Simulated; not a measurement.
# TbIrO6Ba2, a composed functional: a self-consistent calculation at fixed positions

Program: an electronic-structure code (development build), plane waves with its own PAW datasets. The cell is strained, with displaced atoms. It was generated, and needn't be a real material.

## Input

Lengths are in Å, energies in eV and positions fractional. Keys for the starting density, mixing and convergence are left out.

```yaml
crystal:
  lattice:
    - [0.079573, 3.942157, 4.184782]
    - [4.145005, 0.089388, 4.174967]
    - [4.327817, 4.115155, -0.093424]
  atoms:
    - { symbol: Tb, position: [0.499502, 0.49171, 0.510061] }
    - { symbol: Ir, position: [0.00499, 0.995691, 0.003988] }
    - { symbol: O, position: [0.764379, 0.227224, 0.240248] }
    - { symbol: O, position: [0.241165, 0.764935, 0.225376] }
    - { symbol: O, position: [0.231574, 0.76678, 0.772919] }
    - { symbol: O, position: [0.759989, 0.23614, 0.761084] }
    - { symbol: O, position: [0.227094, 0.23936, 0.760816] }
    - { symbol: O, position: [0.761281, 0.765093, 0.238693] }
    - { symbol: Ba, position: [0.253963, 0.249102, 0.244312] }
    - { symbol: Ba, position: [0.745492, 0.753322, 0.754741] }
kpoints:
  mp_grid: { grid: [4, 4, 4], shift: [0.5, 0.5, 0.0] }
magnetization:
  spin_polarized: false
scf:
  occupations: { method: fermi_dirac }
  lower_state_search: "off"
hamiltonian:
  pseudopotentials: { kind: paw }
  xc: { exchange: { pbe: 0.4, rpbe: 0.6 }, correlation: vwn5 }
basis:
  ecutwfc: 420
```

## Result

- Free energy: -37560.9676 eV per cell, -3756.0968 eV per atom (its zero depends on the PAW datasets)
- Energy extrapolated to zero smearing: -37560.6947 eV per cell
- Valence electrons: 92
- k-points at the start of the run: 32
- Spin: not polarised

Electrons near each atom are the smooth valence density's integral over a sphere (radii in Å: Tb 1.40, Ir 1.40, O 0.95, Ba 1.40). The spheres may overlap, only waves up to 11 Å⁻¹ are summed, and the values aren't ionic charges.

| Atom | Electrons |
|---|---|
| Tb 1 | 17.30 |
| Ir 2 | 16.95 |
| O 3 | 5.75 |
| O 4 | 5.84 |
| O 5 | 5.76 |
| O 6 | 5.81 |
| O 7 | 5.76 |
| O 8 | 5.73 |
| Ba 9 | 7.42 |
| Ba 10 | 7.42 |

Long-wave Fourier components of the smooth valence density, as the integral over the cell of the density times exp(-iG·r), in electrons:

| h k l | d, Å | Re | Im |
|---|---|---|---|
| 0 0 1 | 4.944 | 1.71 | 0.64 |
| 1 1 1 | 4.801 | 1.42 | -0.20 |
| 1 0 0 | 4.669 | 0.71 | -0.37 |
| 0 1 0 | 4.660 | 1.50 | -0.43 |
| 1 1 0 | 4.225 | 26.4 | 0.83 |
| 0 1 1 | 4.189 | 26.5 | 0.43 |
| 1 0 1 | 3.977 | 26.1 | -1.86 |
| 1 0 -1 | 3.010 | 19.5 | -0.51 |
| 1 1 2 | 2.981 | 19.4 | -1.36 |
| 1 2 1 | 2.940 | 19.0 | 0.54 |
| 0 1 -1 | 2.924 | 18.7 | 2.83 |
| 2 1 1 | 2.869 | 18.4 | -1.40 |
| 1 -1 0 | 2.797 | 17.7 | -0.51 |
| 0 1 2 | 2.584 | -3.37 | 0.82 |

This state isn't known to be the ground state. Spin polarisation was switched off, and a magnetic state may lie much lower.
